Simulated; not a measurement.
# Ag2C2K2, PBE: a self-consistent calculation at fixed positions

Program: an electronic-structure code (development build), plane waves with its own PAW datasets. The cell is a known structure type with other elements put in, at an estimated volume. It was generated, and needn't be a real material.

## Input

Lengths are in Å, energies in eV and positions fractional. Keys for the starting density, mixing and convergence are left out.

```yaml
crystal:
  lattice:
    - [4.119255, 0.0, 0.0]
    - [0.0, 4.119255, 0.0]
    - [0.0, 0.0, 6.917067]
  atoms:
    - { symbol: Ag, position: [0.0, 0.0, 0.0] }
    - { symbol: Ag, position: [0.5, 0.5, 0.0] }
    - { symbol: C, position: [0.0, 0.5, 0.2158] }
    - { symbol: C, position: [0.5, 0.0, 0.7842] }
    - { symbol: K, position: [0.0, 0.5, 0.6579] }
    - { symbol: K, position: [0.5, 0.0, 0.3421] }
kpoints:
  mp_grid: { grid: [5, 5, 3], shift: [0.0, 0.0, 0.0] }
magnetization:
  spin_polarized: false
scf:
  occupations: { method: gaussian, width: 0.0363 }
  lower_state_search: "off"
hamiltonian:
  pseudopotentials: { kind: paw }
  xc: pbe
basis:
  ecutwfc: 420
```

## Result

- Free energy: -18749.9579 eV per cell, -3124.9930 eV per atom (its zero depends on the PAW datasets)
- Energy extrapolated to zero smearing: -18749.9545 eV per cell
- Valence electrons: 64
- k-points at the start of the run: 12
- Spin: not polarised

Electrons near each atom are the smooth valence density's integral over a sphere (radii in Å: Ag 1.40, C 1.06, K 1.40). The spheres may overlap, only waves up to 11 Å⁻¹ are summed, and the values aren't ionic charges.

| Atom | Electrons |
|---|---|
| Ag 1 | 18.04 |
| Ag 2 | 18.04 |
| C 3 | 3.22 |
| C 4 | 3.22 |
| K 5 | 7.91 |
| K 6 | 7.91 |

Long-wave Fourier components of the smooth valence density, as its integral over the cell times exp(-iG·r), in electrons:

| h k l | d, Å | Re | Im |
|---|---|---|---|
| 0 0 1 | 6.917 | 28.0 | 0.00 |
| 0 1 1 | 3.539 | 0.00 | -4.31 |
| 0 1 -1 | 3.539 | 0.00 | 4.31 |
| 1 0 1 | 3.539 | 0.00 | 4.31 |
| 1 0 -1 | 3.539 | 0.00 | -4.31 |
| 0 0 2 | 3.458 | 18.0 | 0.00 |
| 1 1 0 | 2.913 | 10.4 | 0.00 |
| 1 -1 0 | 2.913 | 10.4 | 0.00 |
| 1 1 1 | 2.684 | 27.3 | 0.00 |
| 1 1 -1 | 2.684 | 27.3 | 0.00 |
| 1 -1 1 | 2.684 | 27.3 | 0.00 |
| 1 -1 -1 | 2.684 | 27.3 | 0.00 |
| 0 1 2 | 2.649 | 0.00 | 9.62 |
| 0 1 -2 | 2.649 | 0.00 | -9.62 |

This state isn't known to be the ground state.
